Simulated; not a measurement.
# Rh4Sb4, PBE: a self-consistent calculation at fixed positions

Program: an electronic-structure code (development build), plane waves with its own PAW datasets. The cell is strained, with displaced atoms. It was generated, and needn't be a real material.

## Input

Lengths are in Å, energies in eV and positions fractional. Keys for the starting density, mixing and convergence are left out.

```yaml
crystal:
  lattice:
    - [6.387014, -3.7e-05, 7.2e-05]
    - [-3.4e-05, 6.002253, 0.000256]
    - [4.4e-05, 0.000167, 3.908538]
  atoms:
    - { symbol: Rh, position: [0.191912, 0.004548, 0.237773] }
    - { symbol: Rh, position: [0.79403, 0.988954, 0.735168] }
    - { symbol: Rh, position: [0.684944, 0.489007, 0.742108] }
    - { symbol: Rh, position: [0.32899, 0.522511, 0.258476] }
    - { symbol: Sb, position: [0.606996, 0.180219, 0.257893] }
    - { symbol: Sb, position: [0.436946, 0.815129, 0.727417] }
    - { symbol: Sb, position: [0.111202, 0.308933, 0.777058] }
    - { symbol: Sb, position: [0.889705, 0.68819, 0.254441] }
kpoints:
  mp_grid: { grid: [3, 3, 5], shift: [0.5, 0.0, 0.0] }
magnetization:
  spin_polarized: false
scf:
  occupations: { method: fermi_dirac }
  lower_state_search: "off"
hamiltonian:
  pseudopotentials: { kind: paw }
  xc: pbe
basis:
  ecutwfc: 420
```

## Result

- Free energy: -51552.4712 eV per cell, -6444.0589 eV per atom (its zero depends on the PAW datasets)
- Energy extrapolated to zero smearing: -51552.4143 eV per cell
- Valence electrons: 128
- k-points at the start of the run: 23
- Spin: not polarised

Electrons near each atom are the smooth valence density's integral over a sphere (radii in Å: Rh 1.40, Sb 1.40). The spheres may overlap, only waves up to 11 Å⁻¹ are summed, and the values aren't ionic charges.

| Atom | Electrons |
|---|---|
| Rh 1 | 16.30 |
| Rh 2 | 16.55 |
| Rh 3 | 16.46 |
| Rh 4 | 16.32 |
| Sb 5 | 13.31 |
| Sb 6 | 13.37 |
| Sb 7 | 13.16 |
| Sb 8 | 13.22 |

Long-wave Fourier components of the smooth valence density, as its integral over the cell times exp(-iG·r), in electrons:

| h k l | d, Å | Re | Im |
|---|---|---|---|
| 1 0 0 | 6.387 | -5.93 | 4.01 |
| 0 1 0 | 6.002 | 1.17 | 1.77 |
| 1 -1 0 | 4.374 | 7.76 | 2.89 |
| 1 1 0 | 4.374 | 4.15 | -1.10 |
| 0 0 1 | 3.909 | -2.08 | -0.23 |
| 1 0 1 | 3.334 | -17.9 | -4.36 |
| 1 0 -1 | 3.334 | 24.3 | -1.39 |
| 0 1 1 | 3.276 | 1.33 | -2.88 |
| 0 1 -1 | 3.275 | -1.75 | -2.48 |
| 2 0 0 | 3.193 | -20.0 | -2.87 |
| 0 2 0 | 3.001 | 17.8 | -1.25 |
| 1 1 1 | 2.915 | 21.0 | -6.41 |
| 1 -1 -1 | 2.914 | 27.1 | -1.85 |
| 1 -1 1 | 2.914 | -24.5 | 0.32 |

This state isn't known to be the ground state.
